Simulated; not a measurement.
# Na2C4Ag2N4, PBEsol with spin-orbit coupling: a self-consistent calculation at fixed positions

Program: an electronic-structure code (development build), plane waves with its own PAW datasets. The cell is strained, with displaced atoms. It was generated, and needn't be a real material.

## Input

Lengths are in Å, energies in eV and positions fractional. Keys for the starting density, mixing and convergence are left out.

```yaml
crystal:
  lattice:
    - [-0.044017, 3.76205, -0.029078]
    - [3.381298, -1.920012, 0.027832]
    - [0.564201, 0.128502, -17.899624]
  atoms:
    - { symbol: Na, position: [0.980905, 0.017797, 0.247767] }
    - { symbol: Na, position: [0.042776, 0.01416, 0.752685] }
    - { symbol: C, position: [0.807653, 0.392436, 0.888313] }
    - { symbol: C, position: [0.421993, 0.624422, 0.608515] }
    - { symbol: C, position: [0.204485, 0.586508, 0.113697] }
    - { symbol: C, position: [0.57803, 0.383095, 0.393781] }
    - { symbol: Ag, position: [0.466718, 0.474389, 0.496225] }
    - { symbol: Ag, position: [0.985587, 0.495487, 0.996685] }
    - { symbol: "N", position: [0.666964, 0.289085, 0.825195] }
    - { symbol: "N", position: [0.378094, 0.66983, 0.67287] }
    - { symbol: "N", position: [0.314689, 0.676378, 0.175433] }
    - { symbol: "N", position: [0.643091, 0.332663, 0.331671] }
kpoints:
  mp_grid: { grid: [6, 5, 1], shift: [0.5, 0.5, 0.0] }
magnetization:
  noncollinear: true
  spin_orbit: true
scf:
  occupations: { method: methfessel_paxton, width: 0.1038 }
hamiltonian:
  pseudopotentials: { kind: paw_fr }
  xc: pbesol
basis:
  ecutwfc: 420
```

## Result

- Free energy: -20499.4707 eV per cell, -1708.2892 eV per atom (its zero depends on the PAW datasets)
- Energy extrapolated to zero smearing: -20499.4707 eV per cell
- Valence electrons: 92
- k-points at the start of the run: 15
- Spin: spinor wavefunctions, with every site's spin moment under 0.01 μB

Electrons near each atom are the smooth valence density's integral over a sphere (radii in Å: Na 1.40, C 1.06, Ag 1.40, N 1.02). The spheres may overlap, only waves up to 11 Å⁻¹ are summed, and the values aren't ionic charges.

| Atom | Electrons |
|---|---|
| Na 1 | 8.21 |
| Na 2 | 8.24 |
| C 3 | 4.30 |
| C 4 | 4.44 |
| C 5 | 4.45 |
| C 6 | 4.60 |
| Ag 7 | 18.22 |
| Ag 8 | 18.07 |
| N 9 | 5.12 |
| N 10 | 5.23 |
| N 11 | 5.26 |
| N 12 | 5.27 |

Long-wave Fourier components of the smooth valence density, as its integral over the cell times exp(-iG·r), in electrons:

| h k l | d, Å | Re | Im |
|---|---|---|---|
| 0 0 1 | 17.900 | -0.17 | 0.01 |
| 0 0 2 | 8.950 | 10.8 | 1.80 |
| 0 0 3 | 5.967 | -1.22 | -0.49 |
| 0 0 4 | 4.475 | 28.7 | 3.23 |
| 0 0 5 | 3.580 | 2.17 | 0.05 |
| 0 1 0 | 3.357 | -27.0 | -4.37 |
| 0 1 1 | 3.317 | 0.32 | 2.35 |
| 1 -1 0 | 3.315 | 3.82 | 1.03 |
| 0 1 -1 | 3.283 | 0.38 | 0.49 |
| 1 -1 -1 | 3.260 | -32.2 | -0.38 |
| 1 -1 1 | 3.259 | -31.2 | -1.65 |
| 1 0 0 | 3.249 | 2.82 | -2.50 |
| 1 0 1 | 3.211 | 31.6 | 3.35 |
| 1 0 -1 | 3.182 | 31.4 | 3.72 |

This state isn't known to be the ground state.
